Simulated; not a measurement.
# Ge4Mn4Dy4, PBE: a self-consistent calculation at fixed positions

Program: an electronic-structure code (development build), plane waves with its own PAW datasets. The cell is strained, with displaced atoms. It was generated, and needn't be a real material.

## Input

Lengths are in Å, energies in eV and positions fractional. Keys for the starting density, mixing and convergence are left out.

```yaml
crystal:
  lattice:
    - [7.087764, -0.06318, -0.089854]
    - [-0.036757, 4.115826, 0.075275]
    - [-0.103325, 0.148786, 8.240513]
  atoms:
    - { symbol: Ge, position: [0.27471, 0.236891, 0.376793] }
    - { symbol: Ge, position: [0.212835, 0.751338, 0.875074] }
    - { symbol: Ge, position: [0.779807, 0.254737, 0.127284] }
    - { symbol: Ge, position: [0.724006, 0.741324, 0.630553] }
    - { symbol: Mn, position: [0.11361, 0.241655, 0.076776] }
    - { symbol: Mn, position: [0.378112, 0.749335, 0.576394] }
    - { symbol: Mn, position: [0.617796, 0.258999, 0.415165] }
    - { symbol: Mn, position: [0.8811, 0.767705, 0.92602] }
    - { symbol: Dy, position: [0.023201, 0.246634, 0.674107] }
    - { symbol: Dy, position: [0.472081, 0.735015, 0.171241] }
    - { symbol: Dy, position: [0.520816, 0.231983, 0.827957] }
    - { symbol: Dy, position: [0.974228, 0.752547, 0.328234] }
kpoints:
  mp_grid: { grid: [3, 5, 3], shift: [0.0, 0.0, 0.5] }
magnetization:
  spin_polarized: false
scf:
  occupations: { method: fermi_dirac }
  lower_state_search: "off"
hamiltonian:
  pseudopotentials: { kind: paw }
  xc: pbe
basis:
  ecutwfc: 420
```

## Result

- Free energy: -75184.2540 eV per cell, -6265.3545 eV per atom (its zero depends on the PAW datasets)
- Energy extrapolated to zero smearing: -75182.5773 eV per cell
- Valence electrons: 196
- k-points at the start of the run: 23
- Spin: not polarised

Electrons near each atom are the smooth valence density's integral over a sphere (radii in Å: Ge 1.40, Mn 1.40, Dy 1.40). The spheres may overlap, only waves up to 11 Å⁻¹ are summed, and the values aren't ionic charges.

| Atom | Electrons |
|---|---|
| Ge 1 | 13.10 |
| Ge 2 | 13.13 |
| Ge 3 | 13.13 |
| Ge 4 | 13.07 |
| Mn 5 | 14.34 |
| Mn 6 | 14.30 |
| Mn 7 | 14.30 |
| Mn 8 | 14.35 |
| Dy 9 | 17.95 |
| Dy 10 | 17.92 |
| Dy 11 | 17.90 |
| Dy 12 | 17.94 |

Long-wave Fourier components of the smooth valence density, as its integral over the cell times exp(-iG·r), in electrons:

| h k l | d, Å | Re | Im |
|---|---|---|---|
| 0 0 1 | 8.235 | 0.81 | -0.42 |
| 1 0 0 | 7.085 | 1.74 | -0.32 |
| 1 0 -1 | 5.438 | 8.97 | 0.14 |
| 1 0 1 | 5.306 | 10.0 | 1.18 |
| 0 0 2 | 4.117 | -7.93 | 0.64 |
| 0 1 0 | 4.113 | 2.20 | 0.03 |
| 0 1 1 | 3.734 | -0.12 | 2.66 |
| 0 1 -1 | 3.628 | 3.78 | -2.48 |
| 1 0 -2 | 3.599 | -8.13 | -1.22 |
| 1 -1 0 | 3.584 | 1.87 | -1.68 |
| 2 0 0 | 3.543 | 18.3 | 0.69 |
| 1 1 0 | 3.531 | 2.31 | -1.02 |
| 1 0 2 | 3.522 | 9.63 | -1.73 |
| 1 -1 -1 | 3.340 | -4.54 | 2.76 |

This state isn't known to be the ground state.
